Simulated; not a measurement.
# F6MgPd, PBE: a self-consistent calculation at fixed positions

Program: an electronic-structure code (development build), plane waves with its own PAW datasets. The cell is strained, with displaced atoms. It was generated, and needn't be a real material.

## Input

Lengths are in Å, energies in eV and positions fractional. Keys for the starting density, mixing and convergence are left out.

```yaml
crystal:
  lattice:
    - [2.466075, 4.246194, -0.005844]
    - [-2.496122, 4.263541, 0.01511]
    - [-0.008891, -2.831752, 4.432158]
  atoms:
    - { symbol: F, position: [0.24682, 0.631054, 0.781118] }
    - { symbol: F, position: [0.902019, 0.245879, 0.776349] }
    - { symbol: F, position: [0.629065, 0.907701, 0.778828] }
    - { symbol: F, position: [0.759059, 0.378925, 0.229743] }
    - { symbol: F, position: [0.091981, 0.762718, 0.231884] }
    - { symbol: F, position: [0.374017, 0.09166, 0.218554] }
    - { symbol: Mg, position: [0.500556, 0.501166, 0.49724] }
    - { symbol: Pd, position: [0.004112, 0.00187, 0.003792] }
kpoints:
  mp_grid: { grid: [5, 5, 4], shift: [0.0, 0.5, 0.5] }
magnetization:
  spin_polarized: false
scf:
  occupations: { method: fermi_dirac }
  lower_state_search: "off"
hamiltonian:
  pseudopotentials: { kind: paw }
  xc: pbe
basis:
  ecutwfc: 420
```

## Result

- Free energy: -13746.0748 eV per cell, -1718.2593 eV per atom (its zero depends on the PAW datasets)
- Energy extrapolated to zero smearing: -13746.0748 eV per cell
- Valence electrons: 70
- k-points at the start of the run: 50
- Spin: not polarised

Electrons near each atom are the smooth valence density's integral over a sphere (radii in Å: F 0.96, Mg 1.40, Pd 1.40). The spheres may overlap, only waves up to 11 Å⁻¹ are summed, and the values aren't ionic charges.

| Atom | Electrons |
|---|---|
| F 1 | 6.78 |
| F 2 | 6.78 |
| F 3 | 6.79 |
| F 4 | 6.77 |
| F 5 | 6.78 |
| F 6 | 6.81 |
| Mg 7 | 9.42 |
| Pd 8 | 19.23 |

Long-wave Fourier components of the smooth valence density, as its integral over the cell times exp(-iG·r), in electrons:

| h k l | d, Å | Re | Im |
|---|---|---|---|
| 0 0 1 | 4.435 | 12.2 | -0.56 |
| 0 1 0 | 4.101 | 8.07 | 0.18 |
| 1 0 0 | 4.061 | 7.78 | -0.04 |
| 1 1 -1 | 4.050 | 7.65 | -0.27 |
| 1 0 -1 | 3.606 | 23.3 | -0.13 |
| 0 1 -1 | 3.597 | 23.7 | -0.06 |
| 1 1 0 | 3.588 | 23.8 | -0.94 |
| 0 1 1 | 2.642 | 14.8 | -0.32 |
| 1 1 -2 | 2.618 | 14.4 | -0.87 |
| 1 0 1 | 2.617 | 13.8 | -0.89 |
| 1 -1 0 | 2.481 | 2.12 | -0.41 |
| 1 2 -1 | 2.470 | 2.08 | -0.26 |
| 2 1 -1 | 2.455 | 2.05 | -0.28 |
| 1 0 -2 | 2.265 | 1.73 | -0.34 |

This state isn't known to be the ground state.
